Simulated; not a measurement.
# ThPd2Ge2, PBE: a self-consistent calculation at fixed positions

Program: an electronic-structure code (development build), plane waves with its own PAW datasets. The cell is strained, with displaced atoms. It was generated, and needn't be a real material.

## Input

Lengths are in Å, energies in eV and positions fractional. Keys for the starting density, mixing and convergence are left out.

```yaml
crystal:
  lattice:
    - [-0.003367, 4.392897, 0.002981]
    - [4.39595, -0.003367, -0.000764]
    - [2.19719, 2.191258, -5.168158]
  atoms:
    - { symbol: Th, position: [0.993456, 0.989379, 0.006449] }
    - { symbol: Pd, position: [0.754383, 0.25922, 0.508064] }
    - { symbol: Pd, position: [0.254168, 0.767845, 0.487407] }
    - { symbol: Ge, position: [0.377925, 0.370157, 0.239028] }
    - { symbol: Ge, position: [0.631281, 0.630149, 0.748249] }
kpoints:
  mp_grid: { grid: [5, 5, 4], shift: [0.5, 0.5, 0.5] }
magnetization:
  spin_polarized: false
scf:
  occupations: { method: fermi_dirac, width: 0.0132 }
  lower_state_search: "off"
hamiltonian:
  pseudopotentials: { kind: paw }
  xc: pbe
basis:
  ecutwfc: 420
```

## Result

- Free energy: -35773.2761 eV per cell, -7154.6552 eV per atom (its zero depends on the PAW datasets)
- Energy extrapolated to zero smearing: -35773.2753 eV per cell
- Valence electrons: 76
- k-points at the start of the run: 50
- Spin: not polarised

Electrons near each atom are the smooth valence density's integral over a sphere (radii in Å: Th 1.40, Pd 1.40, Ge 1.40). The spheres may overlap, only waves up to 11 Å⁻¹ are summed, and the values aren't ionic charges.

| Atom | Electrons |
|---|---|
| Th 1 | 8.41 |
| Pd 2 | 17.39 |
| Pd 3 | 17.39 |
| Ge 4 | 13.12 |
| Ge 5 | 13.13 |

Long-wave Fourier components of the smooth valence density, as its integral over the cell times exp(-iG·r), in electrons:

| h k l | d, Å | Re | Im |
|---|---|---|---|
| 0 0 1 | 5.169 | -22.2 | -0.73 |
| 0 1 1 | 4.046 | -9.57 | -0.56 |
| 1 0 0 | 4.045 | -9.53 | 0.71 |
| 0 1 0 | 4.045 | -8.46 | 0.36 |
| 1 0 1 | 4.041 | -12.2 | -0.15 |
| 1 -1 0 | 3.110 | -0.27 | -2.06 |
| 1 1 1 | 3.105 | -0.23 | 2.82 |
| 1 0 -1 | 2.713 | 16.9 | -0.68 |
| 0 1 2 | 2.713 | 12.4 | 1.00 |
| 0 1 -1 | 2.712 | 13.8 | -0.01 |
| 1 0 2 | 2.710 | 17.7 | 0.49 |
| 1 -1 -1 | 2.666 | 24.7 | 0.92 |
| 1 -1 1 | 2.663 | 23.8 | 1.34 |
| 1 1 0 | 2.663 | 22.9 | -2.03 |

This state isn't known to be the ground state.
